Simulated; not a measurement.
# Co2Ta2N2, a composed functional: a self-consistent calculation at fixed positions

Program: an electronic-structure code (development build), plane waves with its own PAW datasets. The cell is a known structure type with other elements put in, then strained and with its atoms displaced. It was generated, and needn't be a real material.

## Input

Lengths are in Å, energies in eV and positions fractional. Keys for the starting density, mixing and convergence are left out.

```yaml
crystal:
  lattice:
    - [3.002241, -0.012242, -0.027792]
    - [-0.012242, 3.045171, -0.037691]
    - [-0.070359, -0.095419, 7.88097]
  atoms:
    - { symbol: Co, position: [0.023216, 0.519669, 0.887869] }
    - { symbol: Co, position: [0.480683, 0.025347, 0.113659] }
    - { symbol: Ta, position: [0.992775, 0.522932, 0.326757] }
    - { symbol: Ta, position: [0.509672, 0.008983, 0.677954] }
    - { symbol: "N", position: [0.990467, 0.522431, 0.607112] }
    - { symbol: "N", position: [0.499987, 0.030655, 0.395277] }
kpoints:
  mp_grid: { grid: [6, 6, 3], shift: [0.0, 0.5, 0.0] }
magnetization:
  spin_polarized: false
scf:
  occupations: { method: methfessel_paxton, width: 0.0119 }
  lower_state_search: "off"
hamiltonian:
  pseudopotentials: { kind: paw }
  xc:
    exchange: { pbe: { weight: 1.0, kappa: 0.501, mu: 0.1545 } }
    correlation: pbe
basis:
  ecutwfc: 420
```

## Result

- Free energy: -30618.3843 eV per cell, -5103.0640 eV per atom (its zero depends on the PAW datasets)
- Energy extrapolated to zero smearing: -30618.3843 eV per cell
- Valence electrons: 70
- k-points at the start of the run: 54
- Spin: not polarised

Electrons near each atom are the smooth valence density's integral over a sphere (radii in Å: Co 1.39, Ta 1.40, N 1.02). The spheres may overlap, only waves up to 11 Å⁻¹ are summed, and the values aren't ionic charges.

| Atom | Electrons |
|---|---|
| Co 1 | 16.61 |
| Co 2 | 16.59 |
| Ta 3 | 11.44 |
| Ta 4 | 11.45 |
| N 5 | 5.02 |
| N 6 | 5.02 |

Long-wave Fourier components of the smooth valence density, as its integral over the cell times exp(-iG·r), in electrons:

| h k l | d, Å | Re | Im |
|---|---|---|---|
| 0 0 1 | 7.878 | 6.77 | 0.09 |
| 0 0 2 | 3.939 | -3.91 | 0.23 |
| 0 1 0 | 3.044 | -0.04 | -0.05 |
| 1 0 0 | 3.002 | -0.04 | -2.46 |
| 0 1 -1 | 2.864 | 1.84 | 8.37 |
| 1 0 -1 | 2.822 | -0.05 | -11.8 |
| 0 1 1 | 2.817 | -1.82 | -9.28 |
| 1 0 1 | 2.788 | -0.11 | 6.02 |
| 0 0 3 | 2.626 | 0.73 | -0.36 |
| 0 1 -2 | 2.438 | 2.59 | 24.0 |
| 1 0 -2 | 2.409 | -0.13 | -24.7 |
| 0 1 2 | 2.381 | -3.33 | -24.1 |
| 1 0 2 | 2.367 | 0.81 | 23.0 |
| 1 -1 0 | 2.147 | -32.1 | -4.20 |

This state isn't known to be the ground state.
